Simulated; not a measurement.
# As2Mn2Sc, a composed functional: a self-consistent calculation at fixed positions

Program: an electronic-structure code (development build), plane waves with its own PAW datasets. The cell is a known structure type with other elements put in, then strained and with its atoms displaced. It was generated, and needn't be a real material.

## Input

Lengths are in Å, energies in eV and positions fractional. Keys for the starting density, mixing and convergence are left out.

```yaml
crystal:
  lattice:
    - [4.23512, 0.027512, -0.087453]
    - [-2.093733, 3.472508, 0.028776]
    - [-0.146584, -0.028936, 6.971842]
  atoms:
    - { symbol: As, position: [0.312779, 0.640341, 0.248057] }
    - { symbol: As, position: [0.681599, 0.35262, 0.738052] }
    - { symbol: Mn, position: [0.316583, 0.641268, 0.623058] }
    - { symbol: Mn, position: [0.609436, 0.285338, 0.369199] }
    - { symbol: Sc, position: [0.023409, 0.011993, 0.017091] }
kpoints:
  mp_grid: { grid: [5, 5, 3], shift: [0.0, 0.0, 0.0] }
magnetization:
  spin_polarized: false
scf:
  occupations: { method: tetrahedron }
  lower_state_search: "off"
hamiltonian:
  pseudopotentials: { kind: paw }
  xc: { exchange: { pbe: 0.15, b88: 0.85 }, correlation: lyp }
basis:
  ecutwfc: 420
```

## Result

- Free energy: -19682.0663 eV per cell, -3936.4133 eV per atom (its zero depends on the PAW datasets)
- Valence electrons: 71
- k-points at the start of the run: 38
- Spin: not polarised

Electrons near each atom are the smooth valence density's integral over a sphere (radii in Å: As 1.40, Mn 1.40, Sc 1.40). The spheres may overlap, only waves up to 11 Å⁻¹ are summed, and the values aren't ionic charges.

| Atom | Electrons |
|---|---|
| As 1 | 14.29 |
| As 2 | 14.20 |
| Mn 3 | 14.34 |
| Mn 4 | 14.39 |
| Sc 5 | 9.36 |

Long-wave Fourier components of the smooth valence density, as its integral over the cell times exp(-iG·r), in electrons:

| h k l | d, Å | Re | Im |
|---|---|---|---|
| 0 0 1 | 6.967 | -10.7 | -1.55 |
| 1 0 0 | 3.639 | -15.5 | -4.50 |
| 1 -1 0 | 3.597 | -13.8 | -0.50 |
| 0 1 0 | 3.486 | -16.3 | -3.12 |
| 0 0 2 | 3.484 | -15.7 | -3.49 |
| 1 0 -1 | 3.280 | 23.4 | -1.48 |
| 1 -1 -1 | 3.237 | 9.12 | 0.67 |
| 1 0 1 | 3.174 | 8.14 | 2.60 |
| 1 -1 1 | 3.156 | 18.0 | -0.62 |
| 0 1 -1 | 3.128 | 10.5 | 4.71 |
| 0 1 1 | 3.107 | 15.8 | -1.94 |
| 1 0 -2 | 2.568 | 26.6 | 2.77 |
| 1 -1 -2 | 2.542 | -1.60 | 0.68 |
| 0 1 -2 | 2.474 | 1.00 | -2.96 |

This state isn't known to be the ground state.
